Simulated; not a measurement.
# GeBaP2O8, a composed functional: a self-consistent calculation at fixed positions

Program: an electronic-structure code (development build), plane waves with its own PAW datasets. The cell is disordered. It was generated, and needn't be a real material.

## Input

Lengths are in Å, energies in eV and positions fractional. Keys for the starting density, mixing and convergence are left out.

```yaml
crystal:
  lattice:
    - [5.071443, -0.152224, -0.442563]
    - [-0.506665, 5.779335, 0.697162]
    - [0.301064, -0.5757, 5.416255]
  atoms:
    - { symbol: Ge, position: [0.64445, 0.013155, 0.819259] }
    - { symbol: Ba, position: [0.175666, 0.147003, 0.175904] }
    - { symbol: P, position: [0.044749, 0.630496, 0.382755] }
    - { symbol: P, position: [0.515896, 0.693042, 0.136211] }
    - { symbol: O, position: [0.300566, 0.304117, 0.677708] }
    - { symbol: O, position: [0.882684, 0.373027, 0.771895] }
    - { symbol: O, position: [0.897395, 0.632581, 0.987767] }
    - { symbol: O, position: [0.179555, 0.624065, 0.766687] }
    - { symbol: O, position: [0.688908, 0.180908, 0.442434] }
    - { symbol: O, position: [0.602134, 0.524939, 0.634983] }
    - { symbol: O, position: [0.03901, 0.914855, 0.67909] }
    - { symbol: O, position: [0.714992, 0.812491, 0.480267] }
kpoints:
  mp_grid: { grid: [4, 3, 4], shift: [0.0, 0.5, 0.0] }
magnetization:
  spin_polarized: false
scf:
  occupations: { method: fermi_dirac }
  lower_state_search: "off"
hamiltonian:
  pseudopotentials: { kind: paw }
  xc:
    exchange: { pbe: { weight: 1.0, kappa: 0.806, mu: 0.2186 } }
    correlation: pbesol
basis:
  ecutwfc: 420
```

## Result

- Free energy: -16298.8237 eV per cell, -1358.2353 eV per atom (its zero depends on the PAW datasets)
- Energy extrapolated to zero smearing: -16298.7046 eV per cell
- Valence electrons: 82
- k-points at the start of the run: 26
- Spin: not polarised

Electrons near each atom are the smooth valence density's integral over a sphere (radii in Å: Ge 1.40, Ba 1.40, P 1.39, O 0.95). The spheres may overlap, only waves up to 11 Å⁻¹ are summed, and the values aren't ionic charges.

| Atom | Electrons |
|---|---|
| Ge 1 | 12.54 |
| Ba 2 | 7.35 |
| P 3 | 4.02 |
| P 4 | 4.12 |
| O 5 | 5.30 |
| O 6 | 5.28 |
| O 7 | 5.37 |
| O 8 | 5.30 |
| O 9 | 5.35 |
| O 10 | 5.24 |
| O 11 | 5.38 |
| O 12 | 5.41 |

Long-wave Fourier components of the smooth valence density, as the integral over the cell of the density times exp(-iG·r), in electrons:

| h k l | d, Å | Re | Im |
|---|---|---|---|
| 0 1 0 | 5.796 | 3.23 | 1.82 |
| 0 0 1 | 5.453 | -4.32 | 22.3 |
| 1 0 0 | 5.050 | 2.05 | 11.9 |
| 1 -1 0 | 4.070 | -1.45 | 2.59 |
| 0 1 1 | 3.983 | 1.06 | 1.46 |
| 0 1 -1 | 3.960 | 0.28 | 2.36 |
| 1 0 -1 | 3.757 | 8.90 | -2.32 |
| 1 0 1 | 3.656 | -1.84 | -3.88 |
| 1 1 0 | 3.590 | -8.58 | 10.2 |
| 1 -1 -1 | 3.303 | -2.94 | 6.82 |
| 1 -1 1 | 3.222 | -9.50 | -6.19 |
| 1 1 -1 | 3.021 | 2.88 | -2.98 |
| 1 1 1 | 2.977 | -16.9 | -2.78 |
| 0 2 0 | 2.898 | 3.56 | -6.38 |

This state isn't known to be the ground state.
